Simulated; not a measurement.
# MnGeIr, PBE +U: a self-consistent calculation at fixed positions

Program: an electronic-structure code (development build), plane waves with its own PAW datasets. The cell is a known structure type with other elements put in, then strained and with its atoms displaced. It was generated, and needn't be a real material.

## Input

Lengths are in Å, energies in eV and positions fractional. Keys for the starting density, mixing and convergence are left out.

```yaml
crystal:
  lattice:
    - [-0.051686, 2.865909, 2.940817]
    - [2.827992, 0.056076, 2.833054]
    - [2.910984, 2.841138, -0.026915]
  atoms:
    - { symbol: Mn, position: [0.010904, 0.981802, 0.002961] }
    - { symbol: Ge, position: [0.248189, 0.262224, 0.253614] }
    - { symbol: Ir, position: [0.526533, 0.471066, 0.498527] }
kpoints:
  mp_grid: { grid: [5, 6, 5], shift: [0.5, 0.0, 0.0] }
magnetization:
  spin_polarized: false
scf:
  occupations: { method: fermi_dirac }
  lower_state_search: "off"
hamiltonian:
  pseudopotentials: { kind: paw }
  xc: pbe
  hubbard:
    projectors: atomic
    sites: [{ species: Mn, l: d, u: 5.02, j: 0.52 }]
basis:
  ecutwfc: 420
```

## Result

- Free energy: -20123.8248 eV per cell, -6707.9416 eV per atom (its zero depends on the PAW datasets)
- Energy extrapolated to zero smearing: -20123.7846 eV per cell
- Valence electrons: 46
- k-points at the start of the run: 76
- Spin: not polarised

Electrons near each atom are the smooth valence density's integral over a sphere (radii in Å: Mn 1.40, Ge 1.40, Ir 1.40). The spheres may overlap, only waves up to 11 Å⁻¹ are summed, and the values aren't ionic charges.

| Atom | Electrons |
|---|---|
| Mn 1 | 14.57 |
| Ge 2 | 13.61 |
| Ir 3 | 16.07 |

Eigenvalues of the Hubbard occupation matrices (for one spin):

- Mn 1 3d: 0.13 0.33 0.85 0.91 0.94

Long-wave Fourier components of the smooth valence density, as its integral over the cell times exp(-iG·r), in electrons:

| h k l | d, Å | Re | Im |
|---|---|---|---|
| 1 0 0 | 3.387 | 0.33 | -9.18 |
| 0 0 1 | 3.348 | -0.15 | -10.5 |
| 1 1 1 | 3.309 | 1.02 | 10.2 |
| 0 1 0 | 3.223 | -0.49 | -10.7 |
| 1 1 0 | 2.897 | 10.2 | 1.25 |
| 0 1 1 | 2.893 | 10.1 | 3.75 |
| 1 0 1 | 2.825 | 9.88 | -2.23 |
| 1 0 -1 | 2.097 | 21.6 | -1.21 |
| 2 1 1 | 2.052 | 21.1 | -1.73 |
| 1 1 2 | 2.033 | 20.8 | -0.56 |
| 1 -1 0 | 2.009 | 20.1 | -2.70 |
| 1 2 1 | 2.001 | 20.1 | 1.01 |
| 0 1 -1 | 1.994 | 20.2 | 1.55 |
| 2 1 0 | 1.778 | 2.61 | 7.04 |

A later search on this cell and these settings reached a state 3.0 meV per atom lower, so the state above isn't the ground state.
